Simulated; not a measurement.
# O6BaYRu, a composed functional: a self-consistent calculation at fixed positions

Program: an electronic-structure code (development build), plane waves with its own PAW datasets. The cell is a crystal's, with a point defect. It was generated, and needn't be a real material.

## Input

Lengths are in Å, energies in eV and positions fractional. Keys for the starting density, mixing and convergence are left out.

```yaml
crystal:
  lattice:
    - [-0.038826, 4.252136, 4.014713]
    - [4.333611, -0.124254, 4.100141]
    - [4.17053, 4.174483, 0.038827]
  atoms:
    - { symbol: O, position: [0.729061, 0.263356, 0.269643] }
    - { symbol: O, position: [0.268109, 0.735782, 0.26012] }
    - { symbol: O, position: [0.26768, 0.729004, 0.735893] }
    - { symbol: O, position: [0.737275, 0.261087, 0.728875] }
    - { symbol: O, position: [0.263852, 0.269527, 0.733462] }
    - { symbol: O, position: [0.734746, 0.733339, 0.268188] }
    - { symbol: Ba, position: [0.252622, 0.247116, 0.244644] }
    - { symbol: "Y", position: [0.003753, 0.993867, 0.004508] }
    - { symbol: Ru, position: [0.503975, 0.498219, 0.501421] }
kpoints:
  mp_grid: { grid: [4, 4, 4], shift: [0.0, 0.0, 0.0] }
magnetization:
  spin_polarized: false
scf:
  occupations: { method: tetrahedron }
  lower_state_search: "off"
hamiltonian:
  pseudopotentials: { kind: paw }
  xc: { exchange: rpw86, correlation: pbe }
total_charge: 1
basis:
  ecutwfc: 420
```

## Result

- Free energy: -19262.1532 eV per cell, -2140.2392 eV per atom (its zero depends on the PAW datasets)
- Valence electrons: 72
- k-points at the start of the run: 36
- Spin: not polarised

Electrons near each atom are the smooth valence density's integral over a sphere (radii in Å: O 0.95, Ba 1.40, Y 1.40, Ru 1.40). The spheres may overlap, only waves up to 11 Å⁻¹ are summed, and the values aren't ionic charges.

| Atom | Electrons |
|---|---|
| O 1 | 5.53 |
| O 2 | 5.52 |
| O 3 | 5.53 |
| O 4 | 5.54 |
| O 5 | 5.62 |
| O 6 | 5.61 |
| Ba 7 | 7.28 |
| Y 8 | 9.03 |
| Ru 9 | 15.57 |

Long-wave Fourier components of the smooth valence density, as its integral over the cell times exp(-iG·r), in electrons:

| h k l | d, Å | Re | Im |
|---|---|---|---|
| 0 1 0 | 4.979 | -7.95 | -6.13 |
| 1 0 0 | 4.843 | -8.18 | -6.00 |
| 1 1 1 | 4.794 | -8.21 | 6.17 |
| 0 0 1 | 4.734 | -7.86 | -6.11 |
| 1 0 1 | 4.272 | 23.9 | -1.13 |
| 0 1 1 | 4.266 | 24.0 | 0.06 |
| 1 1 0 | 4.037 | 23.5 | 0.26 |
| 1 -1 0 | 3.092 | 9.79 | -0.34 |
| 1 2 1 | 2.976 | 9.29 | 0.35 |
| 1 1 2 | 2.950 | 9.16 | -0.95 |
| 0 1 -1 | 2.949 | 9.12 | 1.11 |
| 2 1 1 | 2.919 | 8.97 | -0.37 |
| 1 0 -1 | 2.890 | 8.91 | -1.04 |
| 0 2 1 | 2.618 | -2.70 | 2.74 |

This state isn't known to be the ground state.
